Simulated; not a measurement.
# Mg3Bi3Li3, r2SCAN: a self-consistent calculation at fixed positions

Program: an electronic-structure code (development build), plane waves with its own PAW datasets. The cell is a known structure type with other elements put in, at an estimated volume. It was generated, and needn't be a real material.

## Input

Lengths are in Å, energies in eV and positions fractional. Keys for the starting density, mixing and convergence are left out.

```yaml
crystal:
  lattice:
    - [3.566501, 6.177358, 0.0]
    - [-3.566501, 6.177358, 0.0]
    - [0.0, 0.0, 4.365404]
  atoms:
    - { symbol: Mg, position: [0.7561, 0.2439, 0.5] }
    - { symbol: Mg, position: [0.2439, 0.0, 0.5] }
    - { symbol: Mg, position: [0.0, 0.7561, 0.5] }
    - { symbol: Bi, position: [0.0, 0.0, 0.0] }
    - { symbol: Bi, position: [0.6667, 0.6666, 0.5] }
    - { symbol: Bi, position: [0.3333, 0.3334, 0.5] }
    - { symbol: Li, position: [0.42431, 0.57569, 0.0] }
    - { symbol: Li, position: [0.57569, 0.0, 0.0] }
    - { symbol: Li, position: [0.0, 0.42431, 0.0] }
kpoints:
  mp_grid: { grid: [3, 3, 4], shift: [0.0, 0.0, 0.5] }
magnetization:
  spin_polarized: false
scf:
  occupations: { method: fermi_dirac }
  lower_state_search: "off"
hamiltonian:
  pseudopotentials: { kind: paw }
  xc: r2scan
basis:
  ecutwfc: 500
```

## Result

- Free energy: -43630.9417 eV per cell, -4847.8824 eV per atom (its zero depends on the PAW datasets)
- Energy extrapolated to zero smearing: -43630.9407 eV per cell
- Valence electrons: 84
- k-points at the start of the run: 8
- Spin: not polarised

Electrons near each atom are the smooth valence density's integral over a sphere (radii in Å: Mg 1.40, Bi 1.40, Li 1.40). The spheres may overlap, only waves up to 11 Å⁻¹ are summed, and the values aren't ionic charges.

| Atom | Electrons |
|---|---|
| Mg 1 | 9.08 |
| Mg 2 | 9.08 |
| Mg 3 | 9.08 |
| Bi 4 | 13.20 |
| Bi 5 | 13.12 |
| Bi 6 | 13.12 |
| Li 7 | 2.53 |
| Li 8 | 2.53 |
| Li 9 | 2.53 |

Long-wave Fourier components of the smooth valence density, as the integral over the cell of the density times exp(-iG·r), in electrons:

| h k l | d, Å | Re | Im |
|---|---|---|---|
| 0 1 0 | 6.177 | 7.48 | 0.00 |
| 1 0 0 | 6.177 | 7.49 | 0.00 |
| 1 1 0 | 6.177 | 7.49 | 0.00 |
| 0 0 1 | 4.365 | -28.8 | 0.00 |
| 1 -1 0 | 3.567 | 19.0 | -11.1 |
| 1 2 0 | 3.567 | 19.0 | -11.1 |
| 2 1 0 | 3.567 | 19.0 | 11.1 |
| 0 1 1 | 3.565 | 9.14 | 0.00 |
| 0 1 -1 | 3.565 | 9.14 | 0.00 |
| 1 0 1 | 3.565 | 9.14 | 0.00 |
| 1 0 -1 | 3.565 | 9.14 | 0.00 |
| 1 1 1 | 3.565 | 9.14 | 0.00 |
| 1 1 -1 | 3.565 | 9.14 | 0.00 |
| 0 2 0 | 3.089 | -3.18 | 0.00 |

This state isn't known to be the ground state.
